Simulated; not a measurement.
# Sr2FeMnP2F2, a composed functional: a self-consistent calculation at fixed positions

Program: an electronic-structure code (development build), plane waves with its own PAW datasets. The cell is a crystal's, with a point defect. It was generated, and needn't be a real material.

## Input

Lengths are in Å, energies in eV and positions fractional. Keys for the starting density, mixing and convergence are left out.

```yaml
crystal:
  lattice:
    - [4.202844, 0.100651, 0.041485]
    - [0.100651, 4.142228, -0.010886]
    - [0.094339, -0.024755, 9.439458]
  atoms:
    - { symbol: Sr, position: [0.254804, 0.262041, 0.329821] }
    - { symbol: Sr, position: [0.74247, 0.713006, 0.667912] }
    - { symbol: Fe, position: [0.238304, 0.775051, 0.999096] }
    - { symbol: Mn, position: [0.745409, 0.259613, 0.994168] }
    - { symbol: P, position: [0.764811, 0.724519, 0.153019] }
    - { symbol: P, position: [0.244247, 0.235034, 0.87123] }
    - { symbol: F, position: [0.259419, 0.762651, 0.49672] }
    - { symbol: F, position: [0.725594, 0.264792, 0.492568] }
kpoints:
  mp_grid: { grid: [4, 4, 2], shift: [0.0, 0.5, 0.5] }
magnetization:
  spin_polarized: false
scf:
  occupations: { method: fermi_dirac }
  lower_state_search: "off"
hamiltonian:
  pseudopotentials: { kind: paw }
  xc: { exchange: b88, correlation: lda }
basis:
  ecutwfc: 420
```

## Result

- Free energy: -18844.1998 eV per cell, -2355.5250 eV per atom (its zero depends on the PAW datasets)
- Energy extrapolated to zero smearing: -18844.0800 eV per cell
- Valence electrons: 75
- k-points at the start of the run: 16
- Spin: not polarised

Electrons near each atom are the smooth valence density's integral over a sphere (radii in Å: Sr 1.40, Fe 1.40, Mn 1.40, P 1.39, F 0.96). The spheres may overlap, only waves up to 11 Å⁻¹ are summed, and the values aren't ionic charges.

| Atom | Electrons |
|---|---|
| Sr 1 | 7.97 |
| Sr 2 | 7.95 |
| Fe 3 | 15.59 |
| Mn 4 | 14.43 |
| P 5 | 4.48 |
| P 6 | 4.69 |
| F 7 | 6.72 |
| F 8 | 6.72 |

Long-wave Fourier components of the smooth valence density, as its integral over the cell times exp(-iG·r), in electrons:

| h k l | d, Å | Re | Im |
|---|---|---|---|
| 0 0 1 | 9.438 | 13.1 | -0.38 |
| 0 0 2 | 4.719 | 30.9 | 2.12 |
| 1 0 0 | 4.199 | -0.82 | -1.11 |
| 0 1 0 | 4.139 | -0.86 | 0.74 |
| 1 0 1 | 3.865 | -3.84 | -1.57 |
| 1 0 -1 | 3.808 | 8.54 | -1.19 |
| 0 1 -1 | 3.799 | 7.85 | 0.81 |
| 0 1 1 | 3.782 | -3.45 | 0.34 |
| 1 0 2 | 3.168 | 10.8 | -1.74 |
| 0 0 3 | 3.146 | 17.2 | 1.25 |
| 0 1 -2 | 3.121 | -10.8 | -0.47 |
| 1 0 -2 | 3.106 | -11.5 | -1.45 |
| 0 1 2 | 3.102 | 14.7 | 1.64 |
| 1 1 0 | 3.021 | 20.2 | -2.95 |

This state isn't known to be the ground state.
